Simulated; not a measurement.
# Pd2Co8Rb4, r2SCAN: a self-consistent calculation at fixed positions

Program: an electronic-structure code (development build), plane waves with its own PAW datasets. The cell is disordered. It was generated, and needn't be a real material.

## Input

Lengths are in Å, energies in eV and positions fractional. Keys for the starting density, mixing and convergence are left out.

```yaml
crystal:
  lattice:
    - [6.938641, 0.454771, 0.343266]
    - [-0.875071, 7.588467, -1.165701]
    - [-0.399994, -1.353987, 6.827092]
  atoms:
    - { symbol: Pd, position: [0.120318, 0.025573, 0.088598] }
    - { symbol: Pd, position: [0.179415, 0.327487, 0.863814] }
    - { symbol: Co, position: [0.699607, 0.599514, 0.812643] }
    - { symbol: Co, position: [0.769219, 0.54233, 0.447097] }
    - { symbol: Co, position: [0.165481, 0.580418, 0.69099] }
    - { symbol: Co, position: [0.427173, 0.445472, 0.299741] }
    - { symbol: Co, position: [0.447288, 0.348359, 0.613391] }
    - { symbol: Co, position: [0.042304, 0.279937, 0.425535] }
    - { symbol: Co, position: [0.087895, 0.534794, 0.261742] }
    - { symbol: Co, position: [0.272278, 0.829004, 0.281829] }
    - { symbol: Rb, position: [0.686737, 0.933271, 0.202533] }
    - { symbol: Rb, position: [0.984217, 0.92804, 0.628149] }
    - { symbol: Rb, position: [0.747652, 0.301432, 0.995311] }
    - { symbol: Rb, position: [0.479689, 0.880333, 0.695389] }
kpoints:
  mp_grid: { grid: [3, 3, 3], shift: [0.5, 0.5, 0.5] }
magnetization:
  spin_polarized: false
scf:
  occupations: { method: fermi_dirac }
  lower_state_search: "off"
hamiltonian:
  pseudopotentials: { kind: paw }
  xc: r2scan
basis:
  ecutwfc: 500
```

## Result

- Free energy: -68111.2017 eV per cell, -4865.0858 eV per atom (its zero depends on the PAW datasets)
- Energy extrapolated to zero smearing: -68110.4893 eV per cell
- Valence electrons: 208
- k-points at the start of the run: 14
- Spin: not polarised

Electrons near each atom are the smooth valence density's integral over a sphere (radii in Å: Pd 1.40, Co 1.39, Rb 1.40). The spheres may overlap, only waves up to 11 Å⁻¹ are summed, and the values aren't ionic charges.

| Atom | Electrons |
|---|---|
| Pd 1 | 17.14 |
| Pd 2 | 17.12 |
| Co 3 | 16.17 |
| Co 4 | 16.25 |
| Co 5 | 16.09 |
| Co 6 | 16.15 |
| Co 7 | 16.17 |
| Co 8 | 16.17 |
| Co 9 | 16.29 |
| Co 10 | 16.14 |
| Rb 11 | 7.49 |
| Rb 12 | 7.55 |
| Rb 13 | 7.53 |
| Rb 14 | 7.53 |

Long-wave Fourier components of the smooth valence density, as its integral over the cell times exp(-iG·r), in electrons:

| h k l | d, Å | Re | Im |
|---|---|---|---|
| 0 1 0 | 7.272 | -52.7 | -8.23 |
| 1 0 0 | 6.945 | 18.6 | -35.6 |
| 0 0 1 | 6.570 | -23.5 | -9.94 |
| 0 1 -1 | 5.965 | 25.4 | 10.9 |
| 1 -1 0 | 5.200 | 18.4 | 1.01 |
| 1 0 -1 | 4.878 | 18.8 | 10.4 |
| 1 1 0 | 4.862 | -4.18 | -10.7 |
| 1 0 1 | 4.674 | -7.29 | -12.5 |
| 1 -1 1 | 4.562 | 5.10 | 20.9 |
| 1 1 -1 | 4.489 | 10.9 | 9.69 |
| 0 1 1 | 4.224 | 32.7 | -12.9 |
| 0 2 -1 | 3.757 | -13.1 | 9.02 |
| 1 -1 -1 | 3.720 | 3.97 | -15.8 |
| 0 2 0 | 3.636 | 29.6 | 23.5 |

This state isn't known to be the ground state.
